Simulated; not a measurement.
# Gd4Mo2Si4P2, PBE: a self-consistent calculation at fixed positions

Program: an electronic-structure code (development build), plane waves with its own PAW datasets. The cell is a known structure type with other elements put in, at an estimated volume. It was generated, and needn't be a real material.

## Input

Lengths are in Å, energies in eV and positions fractional. Keys for the starting density, mixing and convergence are left out.

```yaml
crystal:
  lattice:
    - [7.314296, 0.0, 0.0]
    - [0.0, 7.314296, 0.0]
    - [0.0, 0.0, 4.39412]
  atoms:
    - { symbol: Gd, position: [0.17667, 0.67667, 0.5] }
    - { symbol: Gd, position: [0.32333, 0.17667, 0.5] }
    - { symbol: Gd, position: [0.82333, 0.32333, 0.5] }
    - { symbol: Gd, position: [0.67667, 0.82333, 0.5] }
    - { symbol: Mo, position: [0.0, 0.0, 0.0] }
    - { symbol: Mo, position: [0.5, 0.5, 0.0] }
    - { symbol: Si, position: [0.37504, 0.87504, 0.0] }
    - { symbol: Si, position: [0.12496, 0.37504, 0.0] }
    - { symbol: Si, position: [0.62496, 0.12496, 0.0] }
    - { symbol: Si, position: [0.87504, 0.62496, 0.0] }
    - { symbol: P, position: [0.0, 0.0, 0.5] }
    - { symbol: P, position: [0.5, 0.5, 0.5] }
kpoints:
  mp_grid: { grid: [3, 3, 4], shift: [0.0, 0.0, 0.5] }
magnetization:
  spin_polarized: false
scf:
  occupations: { method: fermi_dirac, width: 0.0474 }
  lower_state_search: "off"
hamiltonian:
  pseudopotentials: { kind: paw }
  xc: pbe
basis:
  ecutwfc: 420
```

## Result

- Free energy: -51274.8594 eV per cell, -4272.9049 eV per atom (its zero depends on the PAW datasets)
- Energy extrapolated to zero smearing: -51274.4464 eV per cell
- Valence electrons: 126
- k-points at the start of the run: 6
- Spin: not polarised

Electrons near each atom are the smooth valence density's integral over a sphere (radii in Å: Gd 1.40, Mo 1.40, Si 1.40, P 1.39). The spheres may overlap, only waves up to 11 Å⁻¹ are summed, and the values aren't ionic charges.

| Atom | Electrons |
|---|---|
| Gd 1 | 15.95 |
| Gd 2 | 15.95 |
| Gd 3 | 15.95 |
| Gd 4 | 15.95 |
| Mo 5 | 12.86 |
| Mo 6 | 12.86 |
| Si 7 | 3.21 |
| Si 8 | 3.21 |
| Si 9 | 3.21 |
| Si 10 | 3.21 |
| P 11 | 5.40 |
| P 12 | 5.40 |

Long-wave Fourier components of the smooth valence density, as its integral over the cell times exp(-iG·r), in electrons:

| h k l | d, Å | Re | Im |
|---|---|---|---|
| 1 1 0 | 5.172 | 12.9 | 0.00 |
| 1 -1 0 | 5.172 | 12.9 | 0.00 |
| 0 0 1 | 4.394 | -30.9 | 0.00 |
| 0 2 0 | 3.657 | -5.98 | 0.00 |
| 2 0 0 | 3.657 | -5.98 | 0.00 |
| 1 1 1 | 3.349 | 18.9 | 0.00 |
| 1 1 -1 | 3.349 | 18.9 | 0.00 |
| 1 -1 1 | 3.349 | 18.9 | 0.00 |
| 1 -1 -1 | 3.349 | 18.9 | 0.00 |
| 1 2 0 | 3.271 | -28.3 | 0.00 |
| 1 -2 0 | 3.271 | 28.3 | 0.00 |
| 2 1 0 | 3.271 | 28.3 | 0.00 |
| 2 -1 0 | 3.271 | -28.3 | 0.00 |
| 0 2 1 | 2.811 | 35.1 | 0.00 |

This state isn't known to be the ground state.
